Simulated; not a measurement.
# ScAu, PBE: a self-consistent calculation at fixed positions

Program: an electronic-structure code (development build), plane waves with its own PAW datasets. The cell is a known structure type with other elements put in, then strained and with its atoms displaced. It was generated, and needn't be a real material.

## Input

Lengths are in Å, energies in eV and positions fractional. Keys for the starting density, mixing and convergence are left out.

```yaml
crystal:
  lattice:
    - [3.39116, 0.026418, -0.137499]
    - [0.026418, 3.280541, -0.072778]
    - [-0.137499, -0.072778, 3.39437]
  atoms:
    - { symbol: Sc, position: [0.559199, 0.492353, 0.463456] }
    - { symbol: Au, position: [0.075615, 0.979616, 0.932271] }
kpoints:
  mp_grid: { grid: [5, 6, 5], shift: [0.0, 0.0, 0.0] }
magnetization:
  spin_polarized: false
scf:
  occupations: { method: tetrahedron }
  lower_state_search: "off"
hamiltonian:
  pseudopotentials: { kind: paw }
  xc: pbe
basis:
  ecutwfc: 420
```

## Result

- Free energy: -15286.6635 eV per cell, -7643.3318 eV per atom (its zero depends on the PAW datasets)
- Valence electrons: 30
- k-points at the start of the run: 76
- Spin: not polarised

Electrons near each atom are the smooth valence density's integral over a sphere (radii in Å: Sc 1.40, Au 1.40). The spheres may overlap, only waves up to 11 Å⁻¹ are summed, and the values aren't ionic charges.

| Atom | Electrons |
|---|---|
| Sc 1 | 9.58 |
| Au 2 | 17.98 |

Long-wave Fourier components of the smooth valence density, as its integral over the cell times exp(-iG·r), in electrons:

| h k l | d, Å | Re | Im |
|---|---|---|---|
| 0 0 1 | 3.384 | 5.01 | 3.78 |
| 1 0 0 | 3.383 | 5.02 | -3.40 |
| 0 1 0 | 3.278 | 5.77 | 1.30 |
| 1 0 -1 | 2.495 | 10.3 | -10.5 |
| 0 1 -1 | 2.406 | 13.8 | -3.61 |
| 1 1 0 | 2.370 | 13.2 | -4.65 |
| 1 -1 0 | 2.339 | 11.8 | -7.04 |
| 0 1 1 | 2.306 | 12.1 | 5.91 |
| 1 0 1 | 2.301 | 13.4 | -1.11 |
| 1 1 -1 | 2.026 | 1.52 | -2.75 |
| 1 -1 -1 | 1.947 | 0.27 | -3.28 |
| 1 -1 1 | 1.902 | 2.49 | -0.40 |
| 1 1 1 | 1.866 | 2.41 | 0.83 |
| 0 0 2 | 1.692 | 6.09 | 5.18 |

This state isn't known to be the ground state.
